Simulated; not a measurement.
# Hg4Cd4Cl4Be4, r2SCAN: a self-consistent calculation at fixed positions

Program: an electronic-structure code (development build), plane waves with its own PAW datasets. The cell is a known structure type with other elements put in, at an estimated volume. It was generated, and needn't be a real material.

## Input

Lengths are in Å, energies in eV and positions fractional. Keys for the starting density, mixing and convergence are left out.

```yaml
crystal:
  lattice:
    - [8.59936, 0.0, 0.0]
    - [4.29968, -8.770525, 0.0]
    - [0.0, 0.0, -4.402977]
  atoms:
    - { symbol: Hg, position: [0.7382, 0.0, 0.5] }
    - { symbol: Hg, position: [0.2618, 0.0, 0.5] }
    - { symbol: Hg, position: [0.8529, 0.2942, 0.5] }
    - { symbol: Hg, position: [0.1471, 0.7058, 0.5] }
    - { symbol: Cd, position: [0.5736, 0.2794, 0.0] }
    - { symbol: Cd, position: [0.4264, 0.7206, 0.0] }
    - { symbol: Cd, position: [0.853, 0.7206, 0.0] }
    - { symbol: Cd, position: [0.147, 0.2794, 0.0] }
    - { symbol: Cl, position: [0.7525, 0.495, 0.0] }
    - { symbol: Cl, position: [0.2475, 0.505, 0.0] }
    - { symbol: Cl, position: [0.5, 0.0, 0.0] }
    - { symbol: Cl, position: [0.0, 0.0, 0.0] }
    - { symbol: Be, position: [0.6078, 0.2586, 0.5] }
    - { symbol: Be, position: [0.3922, 0.7414, 0.5] }
    - { symbol: Be, position: [0.8664, 0.7414, 0.5] }
    - { symbol: Be, position: [0.1336, 0.2586, 0.5] }
kpoints:
  mp_grid: { grid: [3, 2, 4], shift: [0.0, 0.5, 0.0] }
magnetization:
  spin_polarized: false
scf:
  occupations: { method: fermi_dirac }
  lower_state_search: "off"
hamiltonian:
  pseudopotentials: { kind: paw }
  xc: r2scan
basis:
  ecutwfc: 500
```

## Result

- Free energy: -93086.0759 eV per cell, -5817.8797 eV per atom (its zero depends on the PAW datasets)
- Energy extrapolated to zero smearing: -93085.9784 eV per cell
- Valence electrons: 196
- k-points at the start of the run: 9
- Spin: not polarised

Electrons near each atom are the smooth valence density's integral over a sphere (radii in Å: Hg 1.40, Cd 1.40, Cl 1.28, Be 1.31). The spheres may overlap, only waves up to 11 Å⁻¹ are summed, and the values aren't ionic charges.

| Atom | Electrons |
|---|---|
| Hg 1 | 18.68 |
| Hg 2 | 18.68 |
| Hg 3 | 18.70 |
| Hg 4 | 18.70 |
| Cd 5 | 18.86 |
| Cd 6 | 18.86 |
| Cd 7 | 18.86 |
| Cd 8 | 18.86 |
| Cl 9 | 6.24 |
| Cl 10 | 6.24 |
| Cl 11 | 6.22 |
| Cl 12 | 6.16 |
| Be 13 | 2.20 |
| Be 14 | 2.20 |
| Be 15 | 2.20 |
| Be 16 | 2.20 |

Long-wave Fourier components of the smooth valence density, as its integral over the cell times exp(-iG·r), in electrons:

| h k l | d, Å | Re | Im |
|---|---|---|---|
| 0 1 0 | 8.771 | 13.2 | 0.00 |
| 1 0 0 | 7.721 | 8.54 | 0.00 |
| 1 1 0 | 7.721 | 8.54 | 0.00 |
| 1 2 0 | 4.835 | -19.9 | 0.00 |
| 1 -1 0 | 4.835 | -19.9 | 0.00 |
| 0 0 1 | 4.403 | 18.1 | 0.00 |
| 0 2 0 | 4.385 | -40.0 | 0.00 |
| 2 1 0 | 4.300 | -41.6 | 0.00 |
| 0 1 1 | 3.935 | -32.9 | 0.00 |
| 0 1 -1 | 3.935 | -32.9 | 0.00 |
| 2 0 0 | 3.861 | -27.1 | 0.00 |
| 2 2 0 | 3.861 | -27.1 | 0.00 |
| 1 0 1 | 3.825 | -24.2 | 0.00 |
| 1 0 -1 | 3.825 | -24.2 | 0.00 |

This state isn't known to be the ground state.
